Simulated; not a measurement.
# CuCd2P2O8, PBE: a self-consistent calculation at fixed positions

Program: an electronic-structure code (development build), plane waves with its own PAW datasets. The cell is strained, with displaced atoms. It was generated, and needn't be a real material.

## Input

Lengths are in Å, energies in eV and positions fractional. Keys for the starting density, mixing and convergence are left out.

```yaml
crystal:
  lattice:
    - [4.87977, 0.009658, -0.001158]
    - [1.958572, 5.38092, 0.005621]
    - [0.439593, 1.838068, 6.654292]
  atoms:
    - { symbol: Cu, position: [0.002198, 0.992506, 0.017183] }
    - { symbol: Cd, position: [0.303883, 0.28166, 0.317379] }
    - { symbol: Cd, position: [0.719588, 0.697097, 0.704891] }
    - { symbol: P, position: [0.394719, 0.309708, 0.789813] }
    - { symbol: P, position: [0.628674, 0.688353, 0.19341] }
    - { symbol: O, position: [0.815192, 0.395607, 0.325052] }
    - { symbol: O, position: [0.211391, 0.616472, 0.668907] }
    - { symbol: O, position: [0.30336, 0.680775, 0.165141] }
    - { symbol: O, position: [0.69033, 0.297328, 0.843093] }
    - { symbol: O, position: [0.223341, 0.219647, 0.012078] }
    - { symbol: O, position: [0.749649, 0.768323, 0.006885] }
    - { symbol: O, position: [0.377665, 0.146427, 0.646025] }
    - { symbol: O, position: [0.627972, 0.864674, 0.324997] }
kpoints:
  mp_grid: { grid: [4, 4, 3], shift: [0.0, 0.0, 0.5] }
magnetization:
  spin_polarized: false
scf:
  occupations: { method: fermi_dirac }
  lower_state_search: "off"
hamiltonian:
  pseudopotentials: { kind: paw }
  xc: pbe
basis:
  ecutwfc: 420
```

## Result

- Free energy: -29185.2813 eV per cell, -2245.0216 eV per atom (its zero depends on the PAW datasets)
- Energy extrapolated to zero smearing: -29185.2169 eV per cell
- Valence electrons: 117
- k-points at the start of the run: 26
- Spin: not polarised

Electrons near each atom are the smooth valence density's integral over a sphere (radii in Å: Cu 1.40, Cd 1.40, P 1.39, O 0.95). The spheres may overlap, only waves up to 11 Å⁻¹ are summed, and the values aren't ionic charges.

| Atom | Electrons |
|---|---|
| Cu 1 | 18.71 |
| Cd 2 | 18.62 |
| Cd 3 | 18.50 |
| P 4 | 8.51 |
| P 5 | 9.68 |
| O 6 | 5.74 |
| O 7 | 5.69 |
| O 8 | 5.81 |
| O 9 | 5.94 |
| O 10 | 5.70 |
| O 11 | 6.05 |
| O 12 | 5.84 |
| O 13 | 5.86 |

Long-wave Fourier components of the smooth valence density, as the integral over the cell of the density times exp(-iG·r), in electrons:

| h k l | d, Å | Re | Im |
|---|---|---|---|
| 0 0 1 | 6.652 | 13.3 | -2.51 |
| 0 1 0 | 5.181 | 1.85 | 0.07 |
| 0 1 1 | 4.749 | 3.42 | -0.17 |
| 1 0 0 | 4.580 | -3.22 | 0.54 |
| 1 1 0 | 4.216 | -19.4 | 0.60 |
| 1 1 1 | 3.906 | 24.8 | -1.98 |
| 1 0 -1 | 3.832 | 37.1 | 3.53 |
| 1 0 1 | 3.715 | 0.64 | 1.94 |
| 0 1 -1 | 3.643 | 31.9 | 6.63 |
| 0 0 2 | 3.326 | -13.9 | -2.33 |
| 1 1 -1 | 3.293 | 20.4 | -1.42 |
| 0 1 2 | 3.217 | 50.9 | -5.11 |
| 1 -1 0 | 2.967 | 38.8 | -3.69 |
| 1 -1 -1 | 2.905 | 4.68 | 2.59 |

This state isn't known to be the ground state.
